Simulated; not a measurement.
# As4KBrO6, BLYP: a self-consistent calculation at fixed positions

Program: an electronic-structure code (development build), plane waves with its own PAW datasets. The cell is a known structure type with other elements put in, at an estimated volume, with no exact symmetry. It was generated, and needn't be a real material.

## Input

Lengths are in Å, energies in eV and positions fractional. Keys for the starting density, mixing and convergence are left out.

```yaml
crystal:
  lattice:
    - [5.20620855, 0.01328542, 0.05412078]
    - [-2.59159871, 4.42892989, 0.02175738]
    - [0.09163848, 0.09544716, 8.7990856]
  atoms:
    - { symbol: As, position: [0.314395, 0.683623, 0.279492] }
    - { symbol: As, position: [0.656578, 0.331978, 0.293063] }
    - { symbol: As, position: [0.31045, 0.639133, 0.70017] }
    - { symbol: As, position: [0.648552, 0.378948, 0.715219] }
    - { symbol: K, position: [0.967531, 0.961261, 0.976949] }
    - { symbol: Br, position: [0.997865, 0.016814, 0.508309] }
    - { symbol: O, position: [0.513199, 0.482071, 0.184294] }
    - { symbol: O, position: [0.975167, 0.502383, 0.191271] }
    - { symbol: O, position: [0.468776, 0.986405, 0.190252] }
    - { symbol: O, position: [0.511347, 0.506962, 0.804828] }
    - { symbol: O, position: [0.509952, 0.039462, 0.808119] }
    - { symbol: O, position: [0.997066, 0.476628, 0.803503] }
kpoints:
  mp_grid: { grid: [4, 4, 2], shift: [0.5, 0.0, 0.5] }
magnetization:
  spin_polarized: false
scf:
  occupations: { method: fermi_dirac, width: 0.0158 }
  lower_state_search: "off"
hamiltonian:
  pseudopotentials: { kind: paw }
  xc: blyp
basis:
  ecutwfc: 420
```

## Result

- Free energy: -27215.0831 eV per cell, -2267.9236 eV per atom (its zero depends on the PAW datasets)
- Energy extrapolated to zero smearing: -27215.0831 eV per cell
- Valence electrons: 112
- k-points at the start of the run: 16
- Spin: not polarised

Electrons near each atom are the smooth valence density's integral over a sphere (radii in Å: As 1.40, K 1.40, Br 1.40, O 0.95). The spheres may overlap, only waves up to 11 Å⁻¹ are summed, and the values aren't ionic charges.

| Atom | Electrons |
|---|---|
| As 1 | 15.97 |
| As 2 | 16.07 |
| As 3 | 15.21 |
| As 4 | 17.10 |
| K 5 | 7.81 |
| Br 6 | 6.07 |
| O 7 | 5.89 |
| O 8 | 5.97 |
| O 9 | 6.09 |
| O 10 | 6.38 |
| O 11 | 5.80 |
| O 12 | 5.93 |

Long-wave Fourier components of the smooth valence density, as its integral over the cell times exp(-iG·r), in electrons:

| h k l | d, Å | Re | Im |
|---|---|---|---|
| 0 0 1 | 8.796 | 0.43 | 1.49 |
| 1 0 0 | 4.499 | -22.5 | -0.02 |
| 1 -1 0 | 4.480 | -20.0 | -6.01 |
| 0 1 0 | 4.435 | -26.7 | 0.53 |
| 0 0 2 | 4.398 | -53.8 | -1.05 |
| 1 0 1 | 4.053 | 2.39 | 3.05 |
| 1 -1 1 | 4.003 | 1.44 | 6.00 |
| 0 1 1 | 3.995 | 6.17 | -3.11 |
| 1 -1 -1 | 3.981 | 5.24 | -8.55 |
| 1 0 -1 | 3.959 | 4.06 | 1.36 |
| 0 1 -1 | 3.926 | 3.17 | 5.12 |
| 1 0 2 | 3.191 | 28.3 | 3.96 |
| 0 1 2 | 3.157 | 38.3 | 5.74 |
| 1 -1 2 | 3.149 | 32.2 | 4.09 |

This state isn't known to be the ground state.
